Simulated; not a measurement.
# Co4N2, r2SCAN: a self-consistent calculation at fixed positions

Program: an electronic-structure code (development build), plane waves with its own PAW datasets. The cell is strained, with displaced atoms. It was generated, and needn't be a real material.

## Input

Lengths are in Å, energies in eV and positions fractional. Keys for the starting density, mixing and convergence are left out.

```yaml
crystal:
  lattice:
    - [2.74644, 0.065524, 0.097213]
    - [0.105757, 4.584941, -0.00121]
    - [0.148002, -0.001142, 4.573629]
  atoms:
    - { symbol: Co, position: [0.047744, 0.312419, 0.266485] }
    - { symbol: Co, position: [0.577505, 0.164239, 0.759487] }
    - { symbol: Co, position: [0.96821, 0.658091, 0.746173] }
    - { symbol: Co, position: [0.487368, 0.81232, 0.216269] }
    - { symbol: "N", position: [0.003071, 0.978005, 0.004796] }
    - { symbol: "N", position: [0.483398, 0.54486, 0.504932] }
kpoints:
  mp_grid: { grid: [7, 4, 4], shift: [0.0, 0.5, 0.0] }
magnetization:
  spin_polarized: false
scf:
  occupations: { method: fermi_dirac }
  lower_state_search: "off"
hamiltonian:
  pseudopotentials: { kind: paw }
  xc: r2scan
basis:
  ecutwfc: 500
```

## Result

- Free energy: -21293.6422 eV per cell, -3548.9404 eV per atom (its zero depends on the PAW datasets)
- Energy extrapolated to zero smearing: -21293.5396 eV per cell
- Valence electrons: 78
- k-points at the start of the run: 56
- Spin: not polarised

Electrons near each atom are the smooth valence density's integral over a sphere (radii in Å: Co 1.39, N 1.02). The spheres may overlap, only waves up to 11 Å⁻¹ are summed, and the values aren't ionic charges.

| Atom | Electrons |
|---|---|
| Co 1 | 17.01 |
| Co 2 | 17.10 |
| Co 3 | 17.71 |
| Co 4 | 17.82 |
| N 5 | 5.18 |
| N 6 | 5.14 |

Long-wave Fourier components of the smooth valence density, as the integral over the cell of the density times exp(-iG·r), in electrons:

| h k l | d, Å | Re | Im |
|---|---|---|---|
| 0 1 0 | 4.581 | -0.37 | 1.39 |
| 0 0 1 | 4.566 | 2.10 | 0.39 |
| 0 1 -1 | 3.239 | 8.82 | 2.91 |
| 0 1 1 | 3.229 | 8.85 | 1.80 |
| 1 0 0 | 2.740 | 0.69 | 3.15 |
| 1 0 1 | 2.423 | -10.5 | 1.88 |
| 1 1 0 | 2.401 | -13.4 | -0.27 |
| 1 -1 0 | 2.304 | -14.1 | 5.30 |
| 0 2 0 | 2.291 | -19.9 | -4.78 |
| 0 0 2 | 2.283 | -36.3 | -1.76 |
| 1 0 -1 | 2.282 | 12.0 | -0.56 |
| 1 1 1 | 2.178 | -34.8 | 1.80 |
| 1 -1 1 | 2.107 | 32.0 | -7.37 |
| 1 1 -1 | 2.076 | 33.9 | -1.95 |

This state isn't known to be the ground state. Spin polarisation was switched off, and a magnetic state may lie much lower.
